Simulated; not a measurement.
# Pd8B2In2, PBEsol: a self-consistent calculation at fixed positions

Program: an electronic-structure code (development build), plane waves with its own PAW datasets. The cell is a known structure type with other elements put in, at an estimated volume. It was generated, and needn't be a real material.

## Input

Lengths are in Å, energies in eV and positions fractional. Keys for the starting density, mixing and convergence are left out.

```yaml
crystal:
  lattice:
    - [2.368635, 4.102593, 0.0]
    - [-2.368635, 4.102593, 0.0]
    - [0.0, 0.0, 7.311765]
  atoms:
    - { symbol: Pd, position: [0.3333, 0.3334, 0.0] }
    - { symbol: Pd, position: [0.6666, 0.6667, 0.0] }
    - { symbol: B, position: [0.3333, 0.3334, 0.5] }
    - { symbol: B, position: [0.6666, 0.6667, 0.5] }
    - { symbol: In, position: [0.0, 0.0, 0.0] }
    - { symbol: Pd, position: [0.5, 0.5, 0.29] }
    - { symbol: Pd, position: [0.5, 0.0, 0.29] }
    - { symbol: Pd, position: [0.0, 0.5, 0.29] }
    - { symbol: Pd, position: [0.0, 0.5, 0.71] }
    - { symbol: Pd, position: [0.5, 0.0, 0.71] }
    - { symbol: Pd, position: [0.5, 0.5, 0.71] }
    - { symbol: In, position: [0.0, 0.0, 0.5] }
kpoints:
  mp_grid: { grid: [5, 5, 3], shift: [0.0, 0.0, 0.5] }
magnetization:
  spin_polarized: false
scf:
  occupations: { method: fermi_dirac }
  lower_state_search: "off"
hamiltonian:
  pseudopotentials: { kind: paw }
  xc: pbesol
basis:
  ecutwfc: 420
```

## Result

- Free energy: -66603.1458 eV per cell, -5550.2621 eV per atom (its zero depends on the PAW datasets)
- Energy extrapolated to zero smearing: -66603.1024 eV per cell
- Valence electrons: 176
- k-points at the start of the run: 18
- Spin: not polarised

Electrons near each atom are the smooth valence density's integral over a sphere (radii in Å: Pd 1.40, B 1.15, In 1.40). The spheres may overlap, only waves up to 11 Å⁻¹ are summed, and the values aren't ionic charges.

| Atom | Electrons |
|---|---|
| Pd 1 | 17.93 |
| Pd 2 | 17.93 |
| B 3 | 3.62 |
| B 4 | 3.62 |
| In 5 | 11.60 |
| Pd 6 | 18.48 |
| Pd 7 | 18.48 |
| Pd 8 | 18.48 |
| Pd 9 | 18.48 |
| Pd 10 | 18.48 |
| Pd 11 | 18.48 |
| In 12 | 11.73 |

Long-wave Fourier components of the smooth valence density, as its integral over the cell times exp(-iG·r), in electrons:

| h k l | d, Å | Re | Im |
|---|---|---|---|
| 0 0 1 | 7.312 | 3.25 | 0.00 |
| 0 1 0 | 4.103 | -25.4 | 0.01 |
| 1 0 0 | 4.103 | -25.4 | -0.01 |
| 1 1 0 | 4.103 | -25.4 | 0.00 |
| 0 0 2 | 3.656 | -22.1 | 0.00 |
| 0 1 1 | 3.578 | -4.86 | 0.00 |
| 0 1 -1 | 3.578 | -4.86 | 0.00 |
| 1 0 1 | 3.578 | -4.86 | 0.00 |
| 1 0 -1 | 3.578 | -4.86 | 0.00 |
| 1 1 1 | 3.578 | -4.85 | 0.00 |
| 1 1 -1 | 3.578 | -4.85 | 0.00 |
| 0 1 2 | 2.729 | 20.6 | 0.00 |
| 0 1 -2 | 2.729 | 20.6 | 0.00 |
| 1 0 2 | 2.729 | 20.6 | 0.00 |

This state isn't known to be the ground state.
